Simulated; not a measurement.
# O6La2Al2, a composed functional: a self-consistent calculation at fixed positions

Program: an electronic-structure code (development build), plane waves with its own PAW datasets. The cell is a known structure type with other elements put in, then strained and with its atoms displaced. It was generated, and needn't be a real material.

## Input

Lengths are in Å, energies in eV and positions fractional. Keys for the starting density, mixing and convergence are left out.

```yaml
crystal:
  lattice:
    - [2.750722, 1.577361, 4.448781]
    - [-2.798502, 1.590185, 4.473662]
    - [-0.012784, -3.168668, 4.461625]
  atoms:
    - { symbol: O, position: [0.776862, 0.711541, 0.258909] }
    - { symbol: O, position: [0.243572, 0.796471, 0.708083] }
    - { symbol: O, position: [0.705434, 0.252611, 0.790362] }
    - { symbol: O, position: [0.203752, 0.29665, 0.747738] }
    - { symbol: O, position: [0.749118, 0.202677, 0.297066] }
    - { symbol: O, position: [0.291733, 0.746576, 0.213253] }
    - { symbol: La, position: [0.2442, 0.264699, 0.241736] }
    - { symbol: La, position: [0.739051, 0.759905, 0.751419] }
    - { symbol: Al, position: [0.003561, 0.996626, 0.001286] }
    - { symbol: Al, position: [0.507753, 0.494054, 0.503565] }
kpoints:
  mp_grid: { grid: [2, 2, 2], shift: [0, 0, 0] }
magnetization:
  spin_polarized: false
scf:
  occupations: { method: fermi_dirac }
hamiltonian:
  pseudopotentials: { kind: paw }
  xc:
    exchange: hjs_pbesol
    correlation: pbesol
    exx: { coeff: 0.175, omega: 0.282 }
basis:
  ecutwfc: 420
```

## Result

The hybrid ran on the mesh above. Its free energy and density were then corrected to a 4×4×4 mesh, by adding the change that a PBEsol run showed between the two meshes.

- Free energy: -16807.8785 eV per cell, -1680.7879 eV per atom (its zero depends on the PAW datasets)
- Valence electrons: 64
- k-points at the start of the run: 8
- Spin: not polarised

Electrons near each atom are the smooth valence density's integral over a sphere (radii in Å: O 0.95, La 1.40, Al 1.40). The spheres may overlap, only waves up to 11 Å⁻¹ are summed, and the values aren't ionic charges.

| Atom | Electrons |
|---|---|
| O 1 | 5.77 |
| O 2 | 5.74 |
| O 3 | 5.76 |
| O 4 | 5.75 |
| O 5 | 5.76 |
| O 6 | 5.75 |
| La 7 | 8.09 |
| La 8 | 8.10 |
| Al 9 | 3.28 |
| Al 10 | 3.49 |

Long-wave Fourier components of the smooth valence density, as the integral over the cell of the density times exp(-iG·r), in electrons:

| h k l | d, Å | Re | Im |
|---|---|---|---|
| 0 1 0 | 4.531 | -0.12 | 0.09 |
| 1 0 0 | 4.492 | -0.47 | 0.14 |
| 0 0 1 | 4.479 | -0.38 | 0.07 |
| 1 1 1 | 4.461 | -0.15 | 0.02 |
| 0 1 1 | 3.905 | 0.25 | 0.26 |
| 1 0 1 | 3.887 | 0.10 | -0.47 |
| 1 1 0 | 3.874 | 0.20 | 0.27 |
| 1 -1 0 | 2.775 | -1.50 | 1.28 |
| 0 1 -1 | 2.757 | -2.03 | -0.59 |
| 1 2 1 | 2.755 | -0.54 | -0.53 |
| 1 0 -1 | 2.746 | -1.89 | -0.68 |
| 1 1 2 | 2.736 | -0.70 | 0.19 |
| 2 1 1 | 2.732 | -0.73 | -0.15 |
| 0 2 1 | 2.366 | -8.00 | 0.29 |

This state isn't known to be the ground state.
